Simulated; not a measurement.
# Mg2Au4Ge2S8, PBE: a self-consistent calculation at fixed positions

Program: an electronic-structure code (development build), plane waves with its own PAW datasets. The cell is a known structure type with other elements put in, then strained and with its atoms displaced. It was generated, and needn't be a real material.

## Input

Lengths are in Å, energies in eV and positions fractional. Keys for the starting density, mixing and convergence are left out.

```yaml
crystal:
  lattice:
    - [7.72838, -0.071513, -0.027108]
    - [-0.060999, 6.60077, 0.181206]
    - [-0.022093, 0.17314, 6.493767]
  atoms:
    - { symbol: Mg, position: [0.030011, 0.695641, 0.474427] }
    - { symbol: Mg, position: [0.50027, 0.373868, 0.973951] }
    - { symbol: Au, position: [0.251106, 0.200261, 0.455364] }
    - { symbol: Au, position: [0.241903, 0.817065, 0.986682] }
    - { symbol: Au, position: [0.746775, 0.18429, 0.508056] }
    - { symbol: Au, position: [0.757724, 0.852935, 0.014606] }
    - { symbol: Ge, position: [0.010634, 0.327296, 0.027112] }
    - { symbol: Ge, position: [0.533728, 0.687117, 0.51305] }
    - { symbol: S, position: [0.217758, 0.185692, 0.102663] }
    - { symbol: S, position: [0.238387, 0.833119, 0.625571] }
    - { symbol: S, position: [0.747089, 0.130168, 0.124645] }
    - { symbol: S, position: [0.755442, 0.830908, 0.59202] }
    - { symbol: S, position: [0.986926, 0.24819, 0.661283] }
    - { symbol: S, position: [0.468113, 0.674186, 0.151791] }
    - { symbol: S, position: [0.989335, 0.67238, 0.100038] }
    - { symbol: S, position: [0.504806, 0.375052, 0.618797] }
kpoints:
  mp_grid: { grid: [3, 3, 3], shift: [0.5, 0.0, 0.5] }
magnetization:
  spin_polarized: false
scf:
  occupations: { method: fermi_dirac, width: 0.0147 }
  lower_state_search: "off"
hamiltonian:
  pseudopotentials: { kind: paw }
  xc: pbe
basis:
  ecutwfc: 420
```

## Result

- Free energy: -72251.1004 eV per cell, -4515.6938 eV per atom (its zero depends on the PAW datasets)
- Energy extrapolated to zero smearing: -72251.1004 eV per cell
- Valence electrons: 172
- k-points at the start of the run: 14
- Spin: not polarised

Electrons near each atom are the smooth valence density's integral over a sphere (radii in Å: Mg 1.40, Au 1.40, Ge 1.40, S 1.32). The spheres may overlap, only waves up to 11 Å⁻¹ are summed, and the values aren't ionic charges.

| Atom | Electrons |
|---|---|
| Mg 1 | 9.26 |
| Mg 2 | 9.08 |
| Au 3 | 17.94 |
| Au 4 | 18.19 |
| Au 5 | 18.20 |
| Au 6 | 18.37 |
| Ge 7 | 13.43 |
| Ge 8 | 13.37 |
| S 9 | 5.86 |
| S 10 | 5.51 |
| S 11 | 5.91 |
| S 12 | 5.68 |
| S 13 | 5.60 |
| S 14 | 5.56 |
| S 15 | 5.73 |
| S 16 | 5.62 |

Long-wave Fourier components of the smooth valence density, as its integral over the cell times exp(-iG·r), in electrons:

| h k l | d, Å | Re | Im |
|---|---|---|---|
| 1 0 0 | 7.727 | 3.03 | 0.13 |
| 0 1 0 | 6.593 | 11.4 | 0.58 |
| 0 0 1 | 6.487 | 0.83 | -4.65 |
| 1 -1 0 | 5.061 | 6.44 | 13.2 |
| 1 0 -1 | 4.983 | 13.6 | 0.30 |
| 1 1 0 | 4.971 | 6.36 | -1.32 |
| 1 0 1 | 4.953 | 8.22 | -7.68 |
| 0 1 1 | 4.754 | -1.44 | 17.9 |
| 0 1 -1 | 4.504 | 2.44 | 19.1 |
| 1 -1 -1 | 4.081 | -6.21 | 6.00 |
| 1 1 1 | 4.017 | -0.13 | 13.0 |
| 1 -1 1 | 3.905 | -1.97 | 0.27 |
| 1 1 -1 | 3.877 | -2.10 | -8.53 |
| 2 0 0 | 3.864 | -20.5 | -8.80 |

This state isn't known to be the ground state.
